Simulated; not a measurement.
# CsCdCl3, HSE06: a self-consistent calculation at fixed positions

Program: an electronic-structure code (development build), plane waves with its own PAW datasets. The cell is a known structure type with other elements put in, at an estimated volume. It was generated, and needn't be a real material.

## Input

Lengths are in Å, energies in eV and positions fractional. Keys for the starting density, mixing and convergence are left out.

```yaml
crystal:
  lattice:
    - [5.235229, 0.0, 0.0]
    - [0.0, 5.235229, 0.0]
    - [0.0, 0.0, 5.235229]
  atoms:
    - { symbol: Cs, position: [0.0, 0.0, 0.0] }
    - { symbol: Cd, position: [0.5, 0.5, 0.5] }
    - { symbol: Cl, position: [0.0, 0.5, 0.5] }
    - { symbol: Cl, position: [0.5, 0.0, 0.5] }
    - { symbol: Cl, position: [0.5, 0.5, 0.0] }
kpoints:
  mp_grid: { grid: [2, 2, 2], shift: [0, 0, 0] }
magnetization:
  spin_polarized: false
scf:
  occupations: { method: fermi_dirac }
hamiltonian:
  pseudopotentials: { kind: paw }
  xc: hse06
basis:
  ecutwfc: 420
```

## Result

The hybrid ran on the mesh above. Its free energy and density were then corrected to a 4×4×4 mesh, by adding the change that a PBE run showed between the two meshes.

- Free energy: -17182.1472 eV per cell, -3436.4294 eV per atom (its zero depends on the PAW datasets)
- Valence electrons: 50
- k-points at the start of the run: 4
- Spin: not polarised

Electrons near each atom are the smooth valence density's integral over a sphere (radii in Å: Cs 1.40, Cd 1.40, Cl 1.28). The spheres may overlap, only waves up to 11 Å⁻¹ are summed, and the values aren't ionic charges.

| Atom | Electrons |
|---|---|
| Cs 1 | 6.69 |
| Cd 2 | 18.56 |
| Cl 3 | 6.25 |
| Cl 4 | 6.25 |
| Cl 5 | 6.25 |

Long-wave Fourier components of the smooth valence density, as its integral over the cell times exp(-iG·r), in electrons:

| h k l | d, Å | Re | Im |
|---|---|---|---|
| 0 0 1 | 5.235 | -16.7 | 0.00 |
| 0 1 0 | 5.235 | -16.7 | 0.00 |
| 1 0 0 | 5.235 | -16.7 | 0.00 |
| 0 1 1 | 3.702 | 14.7 | 0.00 |
| 0 1 -1 | 3.702 | 14.7 | 0.00 |
| 1 0 1 | 3.702 | 14.7 | 0.00 |
| 1 0 -1 | 3.702 | 14.7 | 0.00 |
| 1 1 0 | 3.702 | 14.7 | 0.00 |
| 1 -1 0 | 3.702 | 14.7 | 0.00 |
| 1 1 1 | 3.023 | 0.28 | 0.00 |
| 1 1 -1 | 3.023 | 0.28 | 0.00 |
| 1 -1 1 | 3.023 | 0.28 | 0.00 |
| 1 -1 -1 | 3.023 | 0.28 | 0.00 |
| 0 0 2 | 2.618 | 22.8 | 0.00 |

This state isn't known to be the ground state.
